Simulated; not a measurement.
# GaV4Se8, a composed functional: a self-consistent calculation at fixed positions

Program: an electronic-structure code (development build), plane waves with its own PAW datasets. The cell is strained, with displaced atoms. It was generated, and needn't be a real material.

## Input

Lengths are in Å, energies in eV and positions fractional. Keys for the starting density, mixing and convergence are left out.

```yaml
crystal:
  lattice:
    - [0.014654, 5.385497, 5.310595]
    - [5.027489, 0.13162, 5.193629]
    - [5.180503, 5.421545, -0.021394]
  atoms:
    - { symbol: Ga, position: [0.999437, 0.002826, 0.016578] }
    - { symbol: V, position: [0.625477, 0.57826, 0.588508] }
    - { symbol: V, position: [0.150174, 0.635945, 0.613898] }
    - { symbol: V, position: [0.574056, 0.62848, 0.184122] }
    - { symbol: V, position: [0.635878, 0.209278, 0.559404] }
    - { symbol: Se, position: [0.349755, 0.330565, 0.375118] }
    - { symbol: Se, position: [0.924664, 0.357881, 0.33992] }
    - { symbol: Se, position: [0.372538, 0.404508, 0.926174] }
    - { symbol: Se, position: [0.371185, 0.908852, 0.38352] }
    - { symbol: Se, position: [0.888436, 0.870338, 0.843663] }
    - { symbol: Se, position: [0.377829, 0.896668, 0.871758] }
    - { symbol: Se, position: [0.882424, 0.831278, 0.411352] }
    - { symbol: Se, position: [0.912423, 0.392275, 0.835452] }
kpoints:
  mp_grid: { grid: [3, 3, 3], shift: [0.0, 0.0, 0.5] }
magnetization:
  spin_polarized: false
scf:
  occupations: { method: fermi_dirac }
  lower_state_search: "off"
hamiltonian:
  pseudopotentials: { kind: paw }
  xc: { exchange: r2scan, correlation: pbesol }
basis:
  ecutwfc: 500
```

## Result

- Free energy: -59356.7432 eV per cell, -4565.9033 eV per atom (its zero depends on the PAW datasets)
- Energy extrapolated to zero smearing: -59356.5438 eV per cell
- Valence electrons: 193
- k-points at the start of the run: 14
- Spin: not polarised

Electrons near each atom are the smooth valence density's integral over a sphere (radii in Å: Ga 1.40, V 1.40, Se 1.40). The spheres may overlap, only waves up to 11 Å⁻¹ are summed, and the values aren't ionic charges.

| Atom | Electrons |
|---|---|
| Ga 1 | 12.17 |
| V 2 | 12.00 |
| V 3 | 11.99 |
| V 4 | 11.72 |
| V 5 | 11.84 |
| Se 6 | 14.91 |
| Se 7 | 15.14 |
| Se 8 | 14.92 |
| Se 9 | 15.09 |
| Se 10 | 15.12 |
| Se 11 | 15.07 |
| Se 12 | 15.13 |
| Se 13 | 15.13 |

Long-wave Fourier components of the smooth valence density, as its integral over the cell times exp(-iG·r), in electrons:

| h k l | d, Å | Re | Im |
|---|---|---|---|
| 0 0 1 | 6.122 | -15.3 | 7.65 |
| 1 1 1 | 6.082 | -4.61 | -3.80 |
| 1 0 0 | 6.062 | 0.50 | 3.16 |
| 0 1 0 | 5.883 | -9.49 | 9.40 |
| 1 0 1 | 5.335 | 6.15 | 0.61 |
| 1 1 0 | 5.261 | 8.05 | -1.85 |
| 0 1 1 | 5.093 | 4.45 | -0.08 |
| 2 1 1 | 3.781 | 11.4 | -18.2 |
| 1 1 2 | 3.745 | 17.8 | -1.05 |
| 0 1 -1 | 3.711 | 16.0 | 1.25 |
| 1 0 -1 | 3.710 | 11.4 | -15.3 |
| 1 -1 0 | 3.626 | 10.3 | -4.85 |
| 1 2 1 | 3.611 | 15.6 | -13.3 |
| 2 1 2 | 3.237 | 16.8 | -13.6 |

This state isn't known to be the ground state.
